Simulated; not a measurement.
# Co6O8, a composed functional: a self-consistent calculation at fixed positions

Program: an electronic-structure code (development build), plane waves with its own PAW datasets. The cell matches entry 9005898 of the Crystallography Open Database, at 0.994 times its volume per atom.

## Input

Lengths are in Å, energies in eV and positions fractional. Keys for the starting density, mixing and convergence are left out.

```yaml
crystal:
  lattice:
    - [0.0, 4.063213, 4.063213]
    - [4.063213, 0.0, 4.063213]
    - [4.063213, 4.063213, 0.0]
  atoms:
    - { symbol: Co, position: [0.125, 0.125, 0.125] }
    - { symbol: Co, position: [0.875, 0.875, 0.875] }
    - { symbol: Co, position: [0.5, 0.5, 0.5] }
    - { symbol: Co, position: [0.0, 0.5, 0.5] }
    - { symbol: Co, position: [0.5, 0.5, 0.0] }
    - { symbol: Co, position: [0.5, 0.0, 0.5] }
    - { symbol: O, position: [0.2631, 0.2631, 0.2631] }
    - { symbol: O, position: [0.2893, 0.7369, 0.7369] }
    - { symbol: O, position: [0.2631, 0.2631, 0.7107] }
    - { symbol: O, position: [0.7369, 0.2893, 0.7369] }
    - { symbol: O, position: [0.7107, 0.2631, 0.2631] }
    - { symbol: O, position: [0.7369, 0.7369, 0.7369] }
    - { symbol: O, position: [0.2631, 0.7107, 0.2631] }
    - { symbol: O, position: [0.7369, 0.7369, 0.2893] }
kpoints:
  mp_grid: { grid: [4, 4, 4], shift: [0.0, 0.0, 0.0] }
magnetization:
  spin_polarized: false
scf:
  occupations: { method: fermi_dirac }
  lower_state_search: "off"
hamiltonian:
  pseudopotentials: { kind: paw }
  xc:
    exchange: { pbe: { weight: 1.0, kappa: 0.559, mu: 0.1256 } }
    correlation: pbesol
basis:
  ecutwfc: 420
```

## Result

- Free energy: -35031.6020 eV per cell, -2502.2573 eV per atom (its zero depends on the PAW datasets)
- Energy extrapolated to zero smearing: -35031.3433 eV per cell
- Valence electrons: 150
- k-points at the start of the run: 8
- Spin: not polarised

Electrons near each atom are the smooth valence density's integral over a sphere (radii in Å: Co 1.39, O 0.95). The spheres may overlap, only waves up to 11 Å⁻¹ are summed, and the values aren't ionic charges.

| Atom | Electrons |
|---|---|
| Co 1 | 16.89 |
| Co 2 | 16.89 |
| Co 3 | 17.65 |
| Co 4 | 17.65 |
| Co 5 | 17.65 |
| Co 6 | 17.65 |
| O 7 | 5.66 |
| O 8 | 5.66 |
| O 9 | 5.66 |
| O 10 | 5.66 |
| O 11 | 5.66 |
| O 12 | 5.66 |
| O 13 | 5.66 |
| O 14 | 5.66 |

Long-wave Fourier components of the smooth valence density, as its integral over the cell times exp(-iG·r), in electrons:

| h k l | d, Å | Re | Im |
|---|---|---|---|
| 0 0 1 | 4.692 | -13.8 | 0.00 |
| 0 1 0 | 4.692 | -13.8 | 0.00 |
| 1 0 0 | 4.692 | -13.8 | 0.00 |
| 1 1 1 | 4.692 | 13.8 | 0.00 |
| 0 1 -1 | 2.873 | 25.3 | 0.00 |
| 1 0 -1 | 2.873 | 25.3 | 0.00 |
| 1 1 2 | 2.873 | -25.3 | 0.00 |
| 1 2 1 | 2.873 | -25.3 | 0.00 |
| 1 -1 0 | 2.873 | 25.3 | 0.00 |
| 2 1 1 | 2.873 | -25.3 | 0.00 |
| 0 1 2 | 2.450 | -36.8 | 0.00 |
| 0 2 1 | 2.450 | -36.8 | 0.00 |
| 1 0 2 | 2.450 | -36.8 | 0.00 |
| 1 1 -1 | 2.450 | 36.8 | 0.00 |

This state isn't known to be the ground state.
